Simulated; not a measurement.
# B8Ir6Sc2, r2SCAN: a self-consistent calculation at fixed positions

Program: an electronic-structure code (development build), plane waves with its own PAW datasets. The cell is strained, with displaced atoms. It was generated, and needn't be a real material.

## Input

Lengths are in Å, energies in eV and positions fractional. Keys for the starting density, mixing and convergence are left out.

```yaml
crystal:
  lattice:
    - [7.524473, -0.051035, -0.013279]
    - [-3.806434, 6.38302, -0.133665]
    - [-0.006033, -0.073606, 3.338179]
  atoms:
    - { symbol: B, position: [0.405589, 0.470635, 0.268237] }
    - { symbol: B, position: [0.95435, 0.406883, 0.751748] }
    - { symbol: B, position: [0.552244, 0.954494, 0.220723] }
    - { symbol: B, position: [0.582597, 0.542188, 0.754533] }
    - { symbol: B, position: [0.051024, 0.586329, 0.260437] }
    - { symbol: B, position: [0.45429, 0.054807, 0.723302] }
    - { symbol: Ir, position: [0.074938, 0.335577, 0.247914] }
    - { symbol: Ir, position: [0.75569, 0.087739, 0.748757] }
    - { symbol: Ir, position: [0.670789, 0.756626, 0.247563] }
    - { symbol: Ir, position: [0.919002, 0.676659, 0.747883] }
    - { symbol: Ir, position: [0.234779, 0.91171, 0.246038] }
    - { symbol: Ir, position: [0.32312, 0.262507, 0.747943] }
    - { symbol: Sc, position: [0.660639, 0.331516, 0.243121] }
    - { symbol: Sc, position: [0.340089, 0.668422, 0.767327] }
    - { symbol: B, position: [0.991278, 0.997869, 0.989581] }
    - { symbol: B, position: [0.004371, 0.01041, 0.490951] }
kpoints:
  mp_grid: { grid: [3, 3, 5], shift: [0.5, 0.0, 0.0] }
magnetization:
  spin_polarized: false
scf:
  occupations: { method: fermi_dirac, width: 0.0109 }
  lower_state_search: "off"
hamiltonian:
  pseudopotentials: { kind: paw }
  xc: r2scan
basis:
  ecutwfc: 500
```

## Result

- Free energy: -77233.9408 eV per cell, -4827.1213 eV per atom (its zero depends on the PAW datasets)
- Energy extrapolated to zero smearing: -77233.9398 eV per cell
- Valence electrons: 148
- k-points at the start of the run: 23
- Spin: not polarised

Electrons near each atom are the smooth valence density's integral over a sphere (radii in Å: B 1.15, Ir 1.40, Sc 1.40). The spheres may overlap, only waves up to 11 Å⁻¹ are summed, and the values aren't ionic charges.

| Atom | Electrons |
|---|---|
| B 1 | 3.54 |
| B 2 | 3.56 |
| B 3 | 3.38 |
| B 4 | 3.53 |
| B 5 | 3.56 |
| B 6 | 3.23 |
| Ir 7 | 16.86 |
| Ir 8 | 16.76 |
| Ir 9 | 16.76 |
| Ir 10 | 16.60 |
| Ir 11 | 16.59 |
| Ir 12 | 16.70 |
| Sc 13 | 9.99 |
| Sc 14 | 10.11 |
| B 15 | 3.43 |
| B 16 | 3.42 |

Long-wave Fourier components of the smooth valence density, as its integral over the cell times exp(-iG·r), in electrons:

| h k l | d, Å | Re | Im |
|---|---|---|---|
| 1 -1 0 | 6.513 | 4.20 | 2.45 |
| 1 0 0 | 6.435 | 5.15 | 0.24 |
| 0 1 0 | 6.352 | 1.85 | 0.49 |
| 2 -1 0 | 3.762 | -15.1 | -2.32 |
| 1 -2 0 | 3.712 | -15.8 | -1.59 |
| 1 1 0 | 3.669 | -11.6 | 1.75 |
| 0 0 1 | 3.336 | 1.08 | 0.02 |
| 2 -2 0 | 3.257 | -18.8 | -0.63 |
| 2 0 0 | 3.217 | -17.8 | -1.23 |
| 0 2 0 | 3.176 | -20.3 | 2.98 |
| 0 1 -1 | 3.009 | -3.78 | 1.33 |
| 1 0 -1 | 2.993 | 1.92 | 0.38 |
| 1 -1 1 | 2.992 | 1.27 | 2.28 |
| 1 -1 -1 | 2.946 | -2.38 | -0.79 |

This state isn't known to be the ground state.
